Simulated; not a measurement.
# ErEu, r2SCAN +U: a self-consistent calculation at fixed positions

Program: an electronic-structure code (development build), plane waves with its own PAW datasets. The cell is a known structure type with other elements put in, then strained and with its atoms displaced. It was generated, and needn't be a real material.

## Input

Lengths are in Å, energies in eV and positions fractional. Keys for the starting density, mixing and convergence are left out.

```yaml
crystal:
  lattice:
    - [-0.000918, 3.049827, 3.049995]
    - [3.048827, -0.000779, 3.049856]
    - [3.048181, 3.049042, -0.000132]
  atoms:
    - { symbol: Er, position: [0.010571, 0.988095, 0.006913] }
    - { symbol: Eu, position: [0.481769, 0.49689, 0.531252] }
kpoints:
  mp_grid: { grid: [5, 5, 5], shift: [0.0, 0.0, 0.0] }
magnetization:
  spin_polarized: false
scf:
  occupations: { method: gaussian, width: 0.0141 }
hamiltonian:
  pseudopotentials: { kind: paw }
  xc: r2scan
  hubbard:
    projectors: all-electron-ortho-atomic
    sites:
      - { species: Er, l: f, u_eff: 5.94 }
      - { species: Eu, l: f, u_eff: 3.67 }
basis:
  ecutwfc: 500
```

## Result

- Free energy: -20866.2040 eV per cell, -10433.1020 eV per atom (its zero depends on the PAW datasets)
- Energy extrapolated to zero smearing: -20866.2039 eV per cell
- Valence electrons: 39
- k-points at the start of the run: 63
- Spin: not polarised

Electrons near each atom are the smooth valence density's integral over a sphere (radii in Å: Er 1.40, Eu 1.40). The spheres may overlap, only waves up to 11 Å⁻¹ are summed, and the values aren't ionic charges.

| Atom | Electrons |
|---|---|
| Er 1 | 20.26 |
| Eu 2 | 14.82 |

Eigenvalues of the Hubbard occupation matrices (for one spin):

- Er 1 4f: 0.00 0.99 0.99 0.99 0.99 0.99 0.99
- Eu 2 4f: 0.01 0.03 0.03 0.03 1.00 1.00 1.00

Long-wave Fourier components of the smooth valence density, as its integral over the cell times exp(-iG·r), in electrons:

| h k l | d, Å | Re | Im |
|---|---|---|---|
| 1 0 0 | 3.522 | 5.23 | -2.30 |
| 0 1 0 | 3.522 | 5.16 | 0.98 |
| 0 0 1 | 3.521 | 5.39 | 1.41 |
| 1 1 1 | 3.521 | 5.21 | 0.11 |
| 1 1 0 | 3.050 | 24.1 | 1.40 |
| 1 0 1 | 3.050 | 24.1 | -2.39 |
| 0 1 1 | 3.049 | 24.0 | -1.22 |
| 1 -1 0 | 2.157 | 17.7 | -0.96 |
| 2 1 1 | 2.157 | 17.8 | -0.80 |
| 0 1 -1 | 2.157 | 17.6 | 2.74 |
| 1 0 -1 | 2.156 | 17.5 | 1.76 |
| 1 2 1 | 2.156 | 17.8 | 0.17 |
| 1 1 2 | 2.156 | 17.6 | -2.57 |
| 2 0 1 | 1.839 | 4.19 | -1.84 |

This state isn't known to be the ground state.
